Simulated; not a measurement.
# Co4Ga4, PBE: a self-consistent calculation at fixed positions

Program: an electronic-structure code (development build), plane waves with its own PAW datasets. The cell is a known structure type with other elements put in, at an estimated volume. It was generated, and needn't be a real material.

## Input

Lengths are in Å, energies in eV and positions fractional. Keys for the starting density, mixing and convergence are left out.

```yaml
crystal:
  lattice:
    - [4.626441, 0.0, 0.0]
    - [0.0, 6.14398, 0.0]
    - [0.0, 0.0, 3.558891]
  atoms:
    - { symbol: Co, position: [0.125, 0.18, 0.25] }
    - { symbol: Co, position: [0.875, 0.82, 0.75] }
    - { symbol: Co, position: [0.625, 0.32, 0.75] }
    - { symbol: Co, position: [0.375, 0.68, 0.25] }
    - { symbol: Ga, position: [0.64, 0.037, 0.25] }
    - { symbol: Ga, position: [0.36, 0.963, 0.75] }
    - { symbol: Ga, position: [0.14, 0.463, 0.75] }
    - { symbol: Ga, position: [0.86, 0.537, 0.25] }
kpoints:
  mp_grid: { grid: [4, 3, 5], shift: [0.0, 0.5, 0.0] }
magnetization:
  spin_polarized: false
scf:
  occupations: { method: fermi_dirac }
  lower_state_search: "off"
hamiltonian:
  pseudopotentials: { kind: paw }
  xc: pbe
basis:
  ecutwfc: 420
```

## Result

- Free energy: -35635.3971 eV per cell, -4454.4246 eV per atom (its zero depends on the PAW datasets)
- Energy extrapolated to zero smearing: -35635.3109 eV per cell
- Valence electrons: 120
- k-points at the start of the run: 18
- Spin: not polarised

Electrons near each atom are the smooth valence density's integral over a sphere (radii in Å: Co 1.39, Ga 1.40). The spheres may overlap, only waves up to 11 Å⁻¹ are summed, and the values aren't ionic charges.

| Atom | Electrons |
|---|---|
| Co 1 | 16.85 |
| Co 2 | 16.85 |
| Co 3 | 16.85 |
| Co 4 | 16.85 |
| Ga 5 | 12.80 |
| Ga 6 | 12.80 |
| Ga 7 | 12.80 |
| Ga 8 | 12.80 |

Long-wave Fourier components of the smooth valence density, as its integral over the cell times exp(-iG·r), in electrons:

| h k l | d, Å | Re | Im |
|---|---|---|---|
| 1 1 0 | 3.696 | -8.27 | 0.00 |
| 1 -1 0 | 3.696 | -8.27 | 0.00 |
| 0 2 0 | 3.072 | 0.31 | 0.00 |
| 1 0 1 | 2.821 | -7.52 | 0.00 |
| 1 0 -1 | 2.821 | 7.52 | 0.00 |
| 1 1 1 | 2.564 | -24.6 | 0.00 |
| 1 1 -1 | 2.564 | 24.6 | 0.00 |
| 1 -1 1 | 2.564 | 24.6 | 0.00 |
| 1 -1 -1 | 2.564 | -24.6 | 0.00 |
| 1 2 0 | 2.559 | -13.7 | 0.00 |
| 1 -2 0 | 2.559 | 13.7 | 0.00 |
| 0 2 1 | 2.325 | -47.0 | 0.00 |
| 0 2 -1 | 2.325 | 47.0 | 0.00 |
| 2 0 0 | 2.313 | -5.73 | 0.00 |

This state isn't known to be the ground state.
